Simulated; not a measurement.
# AuO2FePb, a composed functional: a self-consistent calculation at fixed positions

Program: an electronic-structure code (development build), plane waves with its own PAW datasets. The cell is a crystal's, with a point defect. It was generated, and needn't be a real material.

## Input

Lengths are in Å, energies in eV and positions fractional. Keys for the starting density, mixing and convergence are left out.

```yaml
crystal:
  lattice:
    - [3.615883, 0.005192, 0.002708]
    - [-1.803445, 3.113564, -0.003832]
    - [-1.80092, 1.030285, 7.2201]
  atoms:
    - { symbol: Au, position: [0.010444, 0.991961, 0.000984], spin: 0.0 }
    - { symbol: O, position: [0.073618, 0.86368, 0.326276], spin: 0.0 }
    - { symbol: O, position: [0.892825, 0.092539, 0.667561], spin: 0.0 }
    - { symbol: Fe, position: [0.481239, 0.49906, 0.499016], spin: 2.8 }
    - { symbol: Pb, position: [0.727398, 0.374122, 0.234374], spin: 0.0 }
  symmetry: { detect: false, time_reversal: true }
kpoints:
  mp_grid: { grid: [4, 4, 2], shift: [0, 0, 0] }
magnetization:
  spin_polarized: true
scf:
  occupations: { method: fermi_dirac, width: 0.0227 }
hamiltonian:
  pseudopotentials: { kind: paw }
  xc:
    exchange: pbe
    correlation: pbe
    exx: { coeff: 0.146, omega: 0.241 }
basis:
  ecutwfc: 420
```

## Result

- Free energy: -30664.3712 eV per cell, -6132.8742 eV per atom (its zero depends on the PAW datasets)
- Energy extrapolated to zero smearing: -30664.3704 eV per cell
- Valence electrons: 61
- k-points at the start of the run: 20
- Spin: collinear
- Total spin moment of the cell: about 3.7 μB

Electrons near each atom are the smooth valence density's integral over a sphere (radii in Å: Au 1.40, O 0.95, Fe 1.40, Pb 1.40). The spheres may overlap, only waves up to 11 Å⁻¹ are summed, and the values aren't ionic charges. The spin moments are the program's own, from other spheres that don't overlap.

| Atom | Electrons | Spin moment, μB |
|---|---|---|
| Au 1 | 17.92 | 0.00 |
| O 2 | 5.90 | 0.03 |
| O 3 | 5.43 | 0.23 |
| Fe 4 | 14.93 | 3.43 |
| Pb 5 | 12.98 | 0.00 |

Long-wave Fourier components of the smooth valence density, as its integral over the cell times exp(-iG·r), in electrons:

| h k l | d, Å | Re | Im |
|---|---|---|---|
| 0 0 1 | 7.222 | -1.77 | -12.4 |
| 0 0 2 | 3.611 | 11.8 | -2.13 |
| 1 0 0 | 3.099 | 7.08 | 6.28 |
| 1 -1 -1 | 3.091 | 12.5 | -8.09 |
| 0 1 0 | 3.085 | 1.92 | -3.96 |
| 1 0 -1 | 3.008 | 16.0 | 0.27 |
| 1 -1 0 | 3.003 | 20.8 | -6.18 |
| 0 1 1 | 2.993 | 19.0 | 5.59 |
| 1 0 1 | 2.712 | 20.4 | 1.24 |
| 1 -1 -2 | 2.704 | 18.2 | 4.93 |
| 0 1 -1 | 2.703 | 17.8 | -5.32 |
| 1 0 -2 | 2.538 | -7.65 | -8.08 |
| 1 -1 1 | 2.537 | -13.3 | 0.75 |
| 0 1 2 | 2.528 | -4.39 | 3.87 |

This state isn't known to be the ground state.
